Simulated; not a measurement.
# ReO3F, revPBE0: a self-consistent calculation at fixed positions

Program: an electronic-structure code (development build), plane waves with its own PAW datasets. The cell is a crystal's, with a point defect. It was generated, and needn't be a real material.

## Input

Lengths are in Å, energies in eV and positions fractional. Keys for the starting density, mixing and convergence are left out.

```yaml
crystal:
  lattice:
    - [4.01283, 0.02182, -0.048877]
    - [0.02182, 4.065004, -0.022672]
    - [-0.048877, -0.022672, 4.058683]
  atoms:
    - { symbol: Re, position: [0.974223, 0.915117, 0.993426], spin: 2.0 }
    - { symbol: O, position: [0.556111, 0.015427, 0.926117] }
    - { symbol: O, position: [0.949658, 0.502016, 0.954215] }
    - { symbol: O, position: [0.042724, 0.999768, 0.558864] }
    - { symbol: F, position: [0.441453, 0.387192, 0.476061] }
kpoints:
  mp_grid: { grid: [3, 3, 3], shift: [0, 0, 0] }
magnetization:
  spin_polarized: true
scf:
  occupations: { method: fermi_dirac }
hamiltonian:
  pseudopotentials: { kind: paw }
  xc: revpbe0
basis:
  ecutwfc: 420
```

## Result

The hybrid ran on the mesh above. Its free energy and density were then corrected to a 5×5×5 mesh, by adding the change that a revPBE run showed between the two meshes.

- Free energy: -13380.5031 eV per cell, -2676.1006 eV per atom (its zero depends on the PAW datasets)
- Valence electrons: 40
- k-points at the start of the run: 14
- Spin: collinear, with every site's spin moment under 0.01 μB

Electrons near each atom are the smooth valence density's integral over a sphere (radii in Å: Re 1.40, O 0.95, F 0.96). The spheres may overlap, only waves up to 11 Å⁻¹ are summed, and the values aren't ionic charges.

| Atom | Electrons |
|---|---|
| Re 1 | 14.62 |
| O 2 | 5.70 |
| O 3 | 5.77 |
| O 4 | 5.64 |
| F 5 | 6.63 |

Long-wave Fourier components of the smooth valence density, as its integral over the cell times exp(-iG·r), in electrons:

| h k l | d, Å | Re | Im |
|---|---|---|---|
| 0 1 0 | 4.065 | 8.84 | 0.65 |
| 0 0 1 | 4.058 | 8.33 | 5.16 |
| 1 0 0 | 4.012 | 8.83 | 1.44 |
| 1 0 -1 | 2.888 | 9.86 | 4.87 |
| 0 1 -1 | 2.888 | 6.86 | 3.85 |
| 1 1 0 | 2.870 | 4.53 | 9.27 |
| 0 1 1 | 2.856 | 5.62 | 10.3 |
| 1 -1 0 | 2.840 | 7.99 | -5.91 |
| 1 0 1 | 2.819 | 7.77 | 8.86 |
| 1 1 -1 | 2.372 | -7.65 | 2.39 |
| 1 -1 -1 | 2.337 | -8.53 | 1.58 |
| 1 -1 1 | 2.317 | -8.23 | -1.56 |
| 1 1 1 | 2.316 | -6.73 | -0.09 |
| 0 2 0 | 2.032 | 12.0 | 7.45 |

This state isn't known to be the ground state.
